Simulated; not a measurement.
# Pr2As2, PBEsol: a self-consistent calculation at fixed positions

Program: an electronic-structure code (development build), plane waves with its own PAW datasets. The cell is a known structure type with other elements put in, at an estimated volume. It was generated, and needn't be a real material.

## Input

Lengths are in Å, energies in eV and positions fractional. Keys for the starting density, mixing and convergence are left out.

```yaml
crystal:
  lattice:
    - [6.047263, 3.0236315, 3.0236315]
    - [3.0236315, 6.047263, 3.0236315]
    - [3.0236315, 3.0236315, 6.047263]
  atoms:
    - { symbol: Pr, position: [0.0, 0.0, 0.0], spin: 2.0 }
    - { symbol: Pr, position: [0.5, 0.5, 0.5], spin: 2.0 }
    - { symbol: As, position: [0.25, 0.25, 0.25] }
    - { symbol: As, position: [0.75, 0.75, 0.75] }
kpoints:
  mp_grid: { grid: [5, 5, 5], shift: [0.0, 0.0, 0.0] }
magnetization:
  spin_polarized: true
scf:
  occupations: { method: fermi_dirac, width: 0.0464 }
hamiltonian:
  pseudopotentials: { kind: paw }
  xc: pbesol
basis:
  ecutwfc: 420
```

## Result

- Free energy: -23314.4686 eV per cell, -5828.6171 eV per atom (its zero depends on the PAW datasets)
- Energy extrapolated to zero smearing: -23314.4060 eV per cell
- Valence electrons: 56
- k-points at the start of the run: 63 (the crystal's symmetry wasn't imposed)
- Spin: collinear
- Total spin moment of the cell: about 3.9 μB

Electrons near each atom are the smooth valence density's integral over a sphere (radii in Å: Pr 1.40, As 1.40). The spheres may overlap, only waves up to 11 Å⁻¹ are summed, and the values aren't ionic charges. The spin moments are the program's own, from other spheres that don't overlap.

| Atom | Electrons | Spin moment, μB |
|---|---|---|
| Pr 1 | 10.37 | 1.96 |
| Pr 2 | 10.37 | 1.96 |
| As 3 | 14.16 | -0.09 |
| As 4 | 14.16 | -0.09 |

Long-wave Fourier components of the smooth valence density, as its integral over the cell times exp(-iG·r), in electrons:

| h k l | d, Å | Re | Im |
|---|---|---|---|
| 0 1 1 | 3.491 | -8.68 | 0.00 |
| 1 1 0 | 3.491 | -8.68 | 0.00 |
| 2 2 2 | 3.491 | -8.68 | 0.00 |
| 1 0 1 | 3.491 | -8.67 | 0.00 |
| 2 1 1 | 3.024 | 31.6 | 0.00 |
| 1 1 2 | 3.024 | 31.6 | 0.00 |
| 1 2 1 | 3.024 | 31.6 | 0.00 |
| 3 2 3 | 2.138 | 21.1 | 0.00 |
| 3 3 2 | 2.138 | 21.1 | 0.00 |
| 1 0 -1 | 2.138 | 21.1 | 0.00 |
| 1 -1 0 | 2.138 | 21.1 | 0.00 |
| 2 3 3 | 2.138 | 21.1 | 0.00 |
| 0 1 -1 | 2.138 | 21.1 | 0.00 |
| 3 2 1 | 1.823 | -9.20 | 0.00 |

This state isn't known to be the ground state. An open f shell has many self-consistent states, and a run often ends in a higher one.
